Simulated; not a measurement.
# O8Zn2Ag4Ge2, r2SCAN: a self-consistent calculation at fixed positions

Program: an electronic-structure code (development build), plane waves with its own PAW datasets. The cell matches entry 1509810 of the Crystallography Open Database, at 1.043 times its volume per atom.

## Input

Lengths are in Å, energies in eV and positions fractional. Keys for the starting density, mixing and convergence are left out.

```yaml
crystal:
  lattice:
    - [7.225435, 0.0, 0.0]
    - [0.0, 5.687746, 0.0]
    - [0.023941, 0.0, 5.576861]
  atoms:
    - { symbol: O, position: [0.265, 0.773, 0.337] }
    - { symbol: O, position: [0.765, 0.227, 0.837] }
    - { symbol: Zn, position: [0.014, 0.189, 0.004] }
    - { symbol: Zn, position: [0.514, 0.811, 0.504] }
    - { symbol: O, position: [0.737, 0.647, 0.427] }
    - { symbol: O, position: [0.237, 0.353, 0.927] }
    - { symbol: O, position: [0.537, 0.109, 0.391] }
    - { symbol: O, position: [0.037, 0.891, 0.891] }
    - { symbol: Ag, position: [0.75, 0.698, 0.0] }
    - { symbol: Ag, position: [0.25, 0.302, 0.5] }
    - { symbol: Ge, position: [0.261, 0.684, 0.001] }
    - { symbol: Ge, position: [0.761, 0.316, 0.501] }
    - { symbol: O, position: [0.927, 0.167, 0.334] }
    - { symbol: O, position: [0.427, 0.833, 0.834] }
    - { symbol: Ag, position: [0.501, 0.199, 0.012] }
    - { symbol: Ag, position: [0.001, 0.801, 0.512] }
kpoints:
  mp_grid: { grid: [3, 3, 3], shift: [0.5, 0.5, 0.5] }
magnetization:
  spin_polarized: false
scf:
  occupations: { method: fermi_dirac, width: 0.0835 }
  lower_state_search: "off"
hamiltonian:
  pseudopotentials: { kind: paw }
  xc: r2scan
basis:
  ecutwfc: 500
```

## Result

- Free energy: -50214.8600 eV per cell, -3138.4288 eV per atom (its zero depends on the PAW datasets)
- Energy extrapolated to zero smearing: -50214.8562 eV per cell
- Valence electrons: 176
- k-points at the start of the run: 10
- Spin: not polarised

Electrons near each atom are the smooth valence density's integral over a sphere (radii in Å: O 0.95, Zn 1.40, Ag 1.40, Ge 1.40). The spheres may overlap, only waves up to 11 Å⁻¹ are summed, and the values aren't ionic charges.

| Atom | Electrons |
|---|---|
| O 1 | 5.62 |
| O 2 | 5.62 |
| Zn 3 | 12.08 |
| Zn 4 | 12.08 |
| O 5 | 5.67 |
| O 6 | 5.67 |
| O 7 | 5.67 |
| O 8 | 5.67 |
| Ag 9 | 17.81 |
| Ag 10 | 17.81 |
| Ge 11 | 13.66 |
| Ge 12 | 13.66 |
| O 13 | 5.75 |
| O 14 | 5.75 |
| Ag 15 | 18.14 |
| Ag 16 | 18.14 |

Long-wave Fourier components of the smooth valence density, as its integral over the cell times exp(-iG·r), in electrons:

| h k l | d, Å | Re | Im |
|---|---|---|---|
| 0 1 0 | 5.688 | 7.19 | 0.00 |
| 1 1 0 | 4.469 | -2.57 | 6.52 |
| 1 -1 0 | 4.469 | 2.57 | -6.52 |
| 1 0 1 | 4.424 | -7.28 | 0.26 |
| 1 0 -1 | 4.406 | -9.43 | -2.56 |
| 0 1 1 | 3.982 | -1.99 | -0.95 |
| 0 1 -1 | 3.982 | 1.99 | -0.95 |
| 2 0 0 | 3.613 | -7.06 | 2.97 |
| 1 1 1 | 3.492 | 0.97 | 3.48 |
| 1 -1 1 | 3.492 | 0.97 | 3.48 |
| 1 1 -1 | 3.483 | 2.47 | 0.93 |
| 1 -1 -1 | 3.483 | 2.47 | 0.93 |
| 2 1 0 | 3.050 | 43.4 | -0.67 |
| 2 -1 0 | 3.050 | 43.4 | -0.67 |

This state isn't known to be the ground state.
